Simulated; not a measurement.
# Mg6Pt2, PBE: a self-consistent calculation at fixed positions

Program: an electronic-structure code (development build), plane waves with its own PAW datasets. The cell is strained, with displaced atoms. It was generated, and needn't be a real material.

## Input

Lengths are in Å, energies in eV and positions fractional. Keys for the starting density, mixing and convergence are left out.

```yaml
crystal:
  lattice:
    - [4.549983, 0.017069, -0.031269]
    - [-2.260209, 4.061253, -0.026102]
    - [-0.056853, -0.087625, 8.295046]
  atoms:
    - { symbol: Mg, position: [0.985705, 0.993442, 0.245316] }
    - { symbol: Mg, position: [0.99909, 0.982931, 0.744249] }
    - { symbol: Pt, position: [0.359953, 0.69093, 0.258143] }
    - { symbol: Pt, position: [0.661529, 0.344512, 0.742911] }
    - { symbol: Mg, position: [0.352157, 0.696889, 0.589733] }
    - { symbol: Mg, position: [0.624264, 0.320939, 0.0787] }
    - { symbol: Mg, position: [0.338781, 0.688281, 0.915974] }
    - { symbol: Mg, position: [0.674966, 0.346132, 0.440459] }
kpoints:
  mp_grid: { grid: [5, 5, 2], shift: [0.0, 0.5, 0.5] }
magnetization:
  spin_polarized: false
scf:
  occupations: { method: fermi_dirac, width: 0.0291 }
  lower_state_search: "off"
hamiltonian:
  pseudopotentials: { kind: paw }
  xc: pbe
basis:
  ecutwfc: 420
```

## Result

- Free energy: -36592.9448 eV per cell, -4574.1181 eV per atom (its zero depends on the PAW datasets)
- Energy extrapolated to zero smearing: -36592.9380 eV per cell
- Valence electrons: 96
- k-points at the start of the run: 25
- Spin: not polarised

Electrons near each atom are the smooth valence density's integral over a sphere (radii in Å: Mg 1.40, Pt 1.40). The spheres may overlap, only waves up to 11 Å⁻¹ are summed, and the values aren't ionic charges.

| Atom | Electrons |
|---|---|
| Mg 1 | 9.13 |
| Mg 2 | 9.15 |
| Pt 3 | 17.00 |
| Pt 4 | 17.07 |
| Mg 5 | 9.08 |
| Mg 6 | 8.98 |
| Mg 7 | 9.00 |
| Mg 8 | 9.07 |

Long-wave Fourier components of the smooth valence density, as its integral over the cell times exp(-iG·r), in electrons:

| h k l | d, Å | Re | Im |
|---|---|---|---|
| 0 0 1 | 8.293 | -1.99 | 1.87 |
| 0 0 2 | 4.147 | -25.8 | -2.42 |
| 0 1 0 | 4.069 | -10.3 | 3.80 |
| 1 0 0 | 3.983 | -18.1 | 1.39 |
| 1 -1 0 | 3.959 | -11.7 | -2.41 |
| 0 1 -1 | 3.683 | -7.63 | 1.87 |
| 0 1 1 | 3.623 | 10.0 | -2.55 |
| 1 0 -1 | 3.622 | 7.73 | -2.80 |
| 1 -1 -1 | 3.575 | -9.78 | 0.99 |
| 1 -1 1 | 3.570 | 12.6 | -1.17 |
| 1 0 1 | 3.560 | -8.58 | -1.22 |
| 0 1 -2 | 2.935 | -8.39 | -2.64 |
| 1 0 -2 | 2.905 | -12.1 | -1.02 |
| 0 1 2 | 2.875 | -13.9 | -4.94 |

This state isn't known to be the ground state.
